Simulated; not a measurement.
# Cl4Tl2Ag2S2, Hartree-Fock: a self-consistent calculation at fixed positions

Program: an electronic-structure code (development build), plane waves with its own PAW datasets. The cell is a known structure type with other elements put in, at an estimated volume. It was generated, and needn't be a real material.

## Input

Lengths are in Å, energies in eV and positions fractional. Keys for the starting density, mixing and convergence are left out.

```yaml
crystal:
  lattice:
    - [3.979407, 0.0, 0.0]
    - [1.989703, -6.870514, 0.0]
    - [0.0, 0.0, -8.842681]
  atoms:
    - { symbol: Cl, position: [0.34378, 0.31244, 0.43785] }
    - { symbol: Cl, position: [0.65622, 0.68756, 0.93785] }
    - { symbol: Cl, position: [0.65622, 0.68756, 0.56215] }
    - { symbol: Cl, position: [0.34378, 0.31244, 0.06215] }
    - { symbol: Tl, position: [0.29152, 0.41696, 0.75] }
    - { symbol: Tl, position: [0.70848, 0.58304, 0.25] }
    - { symbol: Ag, position: [0.0, 0.0, 0.5] }
    - { symbol: Ag, position: [0.0, 0.0, 0.0] }
    - { symbol: S, position: [0.91903, 0.16194, 0.75] }
    - { symbol: S, position: [0.08097, 0.83806, 0.25] }
kpoints:
  mp_grid: { grid: [3, 2, 1], shift: [0, 0, 0] }
magnetization:
  spin_polarized: false
scf:
  occupations: { method: methfessel_paxton, width: 0.0368 }
hamiltonian:
  pseudopotentials: { kind: paw }
  xc: hf
basis:
  ecutwfc: 420
```

## Result

The hybrid ran on the mesh above. Its free energy and density were then corrected to a 5×3×2 mesh, by adding the change that a PBE run showed between the two meshes.

- Free energy: -43727.8749 eV per cell, -4372.7875 eV per atom (its zero depends on the PAW datasets)
- Valence electrons: 104
- k-points at the start of the run: 4
- Spin: not polarised

Electrons near each atom are the smooth valence density's integral over a sphere (radii in Å: Cl 1.28, Tl 1.40, Ag 1.40, S 1.32). The spheres may overlap, only waves up to 11 Å⁻¹ are summed, and the values aren't ionic charges.

| Atom | Electrons |
|---|---|
| Cl 1 | 6.26 |
| Cl 2 | 6.26 |
| Cl 3 | 6.26 |
| Cl 4 | 6.26 |
| Tl 5 | 10.82 |
| Tl 6 | 10.82 |
| Ag 7 | 18.01 |
| Ag 8 | 18.01 |
| S 9 | 5.34 |
| S 10 | 5.34 |

Long-wave Fourier components of the smooth valence density, as its integral over the cell times exp(-iG·r), in electrons:

| h k l | d, Å | Re | Im |
|---|---|---|---|
| 0 1 0 | 6.870 | 11.6 | 0.00 |
| 0 1 1 | 5.425 | 10.1 | 0.00 |
| 0 1 -1 | 5.425 | -10.1 | 0.00 |
| 0 0 2 | 4.421 | 19.3 | 0.00 |
| 1 0 0 | 3.822 | 20.9 | 0.00 |
| 1 1 0 | 3.822 | 20.9 | 0.00 |
| 0 1 2 | 3.718 | 34.3 | 0.00 |
| 0 1 -2 | 3.718 | 34.3 | 0.00 |
| 1 0 1 | 3.509 | 6.30 | 0.00 |
| 1 0 -1 | 3.509 | -6.30 | 0.00 |
| 1 1 1 | 3.509 | -6.30 | 0.00 |
| 1 1 -1 | 3.509 | 6.30 | 0.00 |
| 0 2 0 | 3.435 | 20.4 | 0.00 |
| 0 2 1 | 3.202 | -3.43 | 0.00 |

This state isn't known to be the ground state.
